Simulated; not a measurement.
# O4BrBi2, RPBE: a self-consistent calculation at fixed positions

Program: an electronic-structure code (development build), plane waves with its own PAW datasets. The cell is a crystal's, with a point defect. It was generated, and needn't be a real material.

## Input

Lengths are in Å, energies in eV and positions fractional. Keys for the starting density, mixing and convergence are left out.

```yaml
crystal:
  lattice:
    - [3.785197, -0.002234, -0.000349]
    - [-0.002234, 3.777045, 0.007179]
    - [-0.000823, 0.016942, 8.860825]
  atoms:
    - { symbol: O, position: [0.48019, 0.981548, 0.857928] }
    - { symbol: O, position: [0.958437, 0.452371, 0.834603] }
    - { symbol: O, position: [0.482278, 0.987662, 0.15985] }
    - { symbol: O, position: [0.968378, 0.4539, 0.16227] }
    - { symbol: Br, position: [0.938828, 0.04943, 0.505354] }
    - { symbol: Bi, position: [0.504196, 0.47319, 0.71571] }
    - { symbol: Bi, position: [0.506828, 0.459969, 0.287592] }
kpoints:
  mp_grid: { grid: [5, 5, 2], shift: [0.5, 0.5, 0.0] }
magnetization:
  spin_polarized: false
scf:
  occupations: { method: fermi_dirac }
  lower_state_search: "off"
hamiltonian:
  pseudopotentials: { kind: paw }
  xc: rpbe
basis:
  ecutwfc: 420
```

## Result

- Free energy: -29881.6324 eV per cell, -4268.8046 eV per atom (its zero depends on the PAW datasets)
- Energy extrapolated to zero smearing: -29881.5228 eV per cell
- Valence electrons: 61
- k-points at the start of the run: 26
- Spin: not polarised

Electrons near each atom are the smooth valence density's integral over a sphere (radii in Å: O 0.95, Br 1.40, Bi 1.40). The spheres may overlap, only waves up to 11 Å⁻¹ are summed, and the values aren't ionic charges.

| Atom | Electrons |
|---|---|
| O 1 | 5.39 |
| O 2 | 5.51 |
| O 3 | 5.45 |
| O 4 | 5.47 |
| Br 5 | 6.15 |
| Bi 6 | 12.85 |
| Bi 7 | 12.87 |

Long-wave Fourier components of the smooth valence density, as its integral over the cell times exp(-iG·r), in electrons:

| h k l | d, Å | Re | Im |
|---|---|---|---|
| 0 0 1 | 8.861 | 0.52 | -0.05 |
| 0 0 2 | 4.430 | -22.6 | 0.36 |
| 1 0 0 | 3.785 | -15.5 | 3.26 |
| 0 1 0 | 3.777 | -14.5 | -7.12 |
| 1 0 -1 | 3.481 | 0.29 | -1.39 |
| 1 0 1 | 3.481 | 0.00 | -0.62 |
| 0 1 1 | 3.479 | 0.74 | 0.65 |
| 0 1 -1 | 3.470 | 2.18 | 1.57 |
| 0 0 3 | 2.954 | -9.76 | 1.10 |
| 0 1 2 | 2.880 | 16.9 | 2.87 |
| 1 0 -2 | 2.878 | 14.8 | 0.83 |
| 1 0 2 | 2.878 | 14.6 | -0.90 |
| 0 1 -2 | 2.869 | 16.6 | 2.93 |
| 1 -1 0 | 2.675 | -1.08 | -1.47 |

This state isn't known to be the ground state.
